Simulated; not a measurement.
# Li, r2SCAN: a self-consistent calculation at fixed positions

Program: an electronic-structure code (development build), plane waves with its own PAW datasets. The system is an isolated atom, molecule or cluster in a periodic box.

## Input

Lengths are in Å, energies in eV and positions fractional. Keys for the starting density, mixing and convergence are left out.

```yaml
crystal:
  lattice:
    - [8.83371, 0.0, 0.0]
    - [0.0, 8.83371, 0.0]
    - [0.0, 0.0, 8.83371]
  atoms:
    - { symbol: Li, position: [0.5, 0.5, 0.5], spin: 1.0 }
kpoints:
  mp_grid: { grid: [1, 1, 1], shift: [0.0, 0.0, 0.0] }
magnetization:
  spin_polarized: true
scf:
  occupations: { method: gaussian, width: 0.1386 }
hamiltonian:
  pseudopotentials: { kind: paw }
  xc: r2scan
basis:
  ecutwfc: 500
```

## Result

- Free energy: -203.6233 eV per cell, -203.6233 eV per atom (its zero depends on the PAW datasets)
- Energy extrapolated to zero smearing: -203.6233 eV per cell
- Valence electrons: 3
- k-points at the start of the run: 1
- Spin: collinear
- Total spin moment of the cell: about 1.0 μB

Electrons near each atom are the smooth valence density's integral over a sphere (radii in Å: Li 1.40). The spheres may overlap, only waves up to 11 Å⁻¹ are summed, and the values aren't ionic charges. The spin moments are the program's own, from other spheres that don't overlap.

| Atom | Electrons | Spin moment, μB |
|---|---|---|
| Li 1 | 2.20 | 0.95 |

Long-wave Fourier components of the smooth valence density, as its integral over the cell times exp(-iG·r), in electrons:

| h k l | d, Å | Re | Im |
|---|---|---|---|
| 0 0 1 | 8.834 | -2.61 | 0.00 |
| 0 1 0 | 8.834 | -2.61 | 0.00 |
| 1 0 0 | 8.834 | -2.61 | 0.00 |
| 0 1 1 | 6.246 | 2.36 | 0.00 |
| 0 1 -1 | 6.246 | 2.36 | 0.00 |
| 1 0 1 | 6.246 | 2.36 | 0.00 |
| 1 0 -1 | 6.246 | 2.36 | 0.00 |
| 1 1 0 | 6.246 | 2.36 | 0.00 |
| 1 -1 0 | 6.246 | 2.36 | 0.00 |
| 1 1 1 | 5.100 | -2.19 | 0.00 |
| 1 1 -1 | 5.100 | -2.19 | 0.00 |
| 1 -1 1 | 5.100 | -2.19 | 0.00 |
| 1 -1 -1 | 5.100 | -2.19 | 0.00 |
| 0 0 2 | 4.417 | 2.08 | 0.00 |

This state isn't known to be the ground state.
